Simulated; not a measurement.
# NaNiN2F11, BLYP: a self-consistent calculation at fixed positions

Program: an electronic-structure code (development build), plane waves with its own PAW datasets. The cell is a known structure type with other elements put in, at an estimated volume. It was generated, and needn't be a real material.

## Input

Lengths are in Å, energies in eV and positions fractional. Keys for the starting density, mixing and convergence are left out.

```yaml
crystal:
  lattice:
    - [4.359426, 3.232523, 0.0]
    - [4.359426, -3.232523, 0.0]
    - [3.301192, 0.0, -6.697099]
  atoms:
    - { symbol: Na, position: [0.0, 0.0, 0.0] }
    - { symbol: Ni, position: [0.0, 0.0, 0.5] }
    - { symbol: "N", position: [0.50626, 0.50626, 0.76292] }
    - { symbol: "N", position: [0.49374, 0.49374, 0.23708] }
    - { symbol: F, position: [0.5, 0.5, 0.5] }
    - { symbol: F, position: [0.3281, 0.6719, 0.0] }
    - { symbol: F, position: [0.6719, 0.3281, 0.0] }
    - { symbol: F, position: [0.2454, 0.2454, 0.351] }
    - { symbol: F, position: [0.7546, 0.7546, 0.649] }
    - { symbol: F, position: [0.2671, 0.2671, 0.8907] }
    - { symbol: F, position: [0.7329, 0.7329, 0.1093] }
    - { symbol: F, position: [0.2215, 0.8121, 0.6846] }
    - { symbol: F, position: [0.1879, 0.7785, 0.3154] }
    - { symbol: F, position: [0.7785, 0.1879, 0.3154] }
    - { symbol: F, position: [0.8121, 0.2215, 0.6846] }
kpoints:
  mp_grid: { grid: [4, 4, 3], shift: [0.0, 0.0, 0.0] }
magnetization:
  spin_polarized: false
scf:
  occupations: { method: fermi_dirac }
  lower_state_search: "off"
hamiltonian:
  pseudopotentials: { kind: paw }
  xc: blyp
basis:
  ecutwfc: 420
```

## Result

- Free energy: -17002.0039 eV per cell, -1133.4669 eV per atom (its zero depends on the PAW datasets)
- Energy extrapolated to zero smearing: -17001.9080 eV per cell
- Valence electrons: 114
- k-points at the start of the run: 17
- Spin: not polarised

Electrons near each atom are the smooth valence density's integral over a sphere (radii in Å: Na 1.40, Ni 1.38, N 1.02, F 0.96). The spheres may overlap, only waves up to 11 Å⁻¹ are summed, and the values aren't ionic charges.

| Atom | Electrons |
|---|---|
| Na 1 | 8.62 |
| Ni 2 | 17.80 |
| N 3 | 3.89 |
| N 4 | 3.89 |
| F 5 | 6.47 |
| F 6 | 6.48 |
| F 7 | 6.48 |
| F 8 | 6.56 |
| F 9 | 6.56 |
| F 10 | 6.48 |
| F 11 | 6.48 |
| F 12 | 6.54 |
| F 13 | 6.54 |
| F 14 | 6.54 |
| F 15 | 6.54 |

Long-wave Fourier components of the smooth valence density, as its integral over the cell times exp(-iG·r), in electrons:

| h k l | d, Å | Re | Im |
|---|---|---|---|
| 0 0 1 | 6.697 | -9.19 | 0.00 |
| 0 1 0 | 4.983 | 9.28 | 0.00 |
| 1 0 0 | 4.983 | 9.28 | 0.00 |
| 0 1 1 | 4.678 | -13.9 | 0.00 |
| 1 0 1 | 4.678 | -13.9 | 0.00 |
| 1 1 1 | 4.306 | -9.43 | 0.00 |
| 1 1 0 | 3.910 | 46.2 | 0.00 |
| 0 1 -1 | 3.548 | -9.37 | 0.00 |
| 1 0 -1 | 3.548 | -9.37 | 0.00 |
| 1 1 2 | 3.389 | 12.7 | 0.00 |
| 0 0 2 | 3.349 | 15.1 | 0.00 |
| 0 1 2 | 3.233 | 32.0 | 0.00 |
| 1 0 2 | 3.233 | 32.0 | 0.00 |
| 1 -1 0 | 3.232 | 29.4 | 0.00 |

This state isn't known to be the ground state.
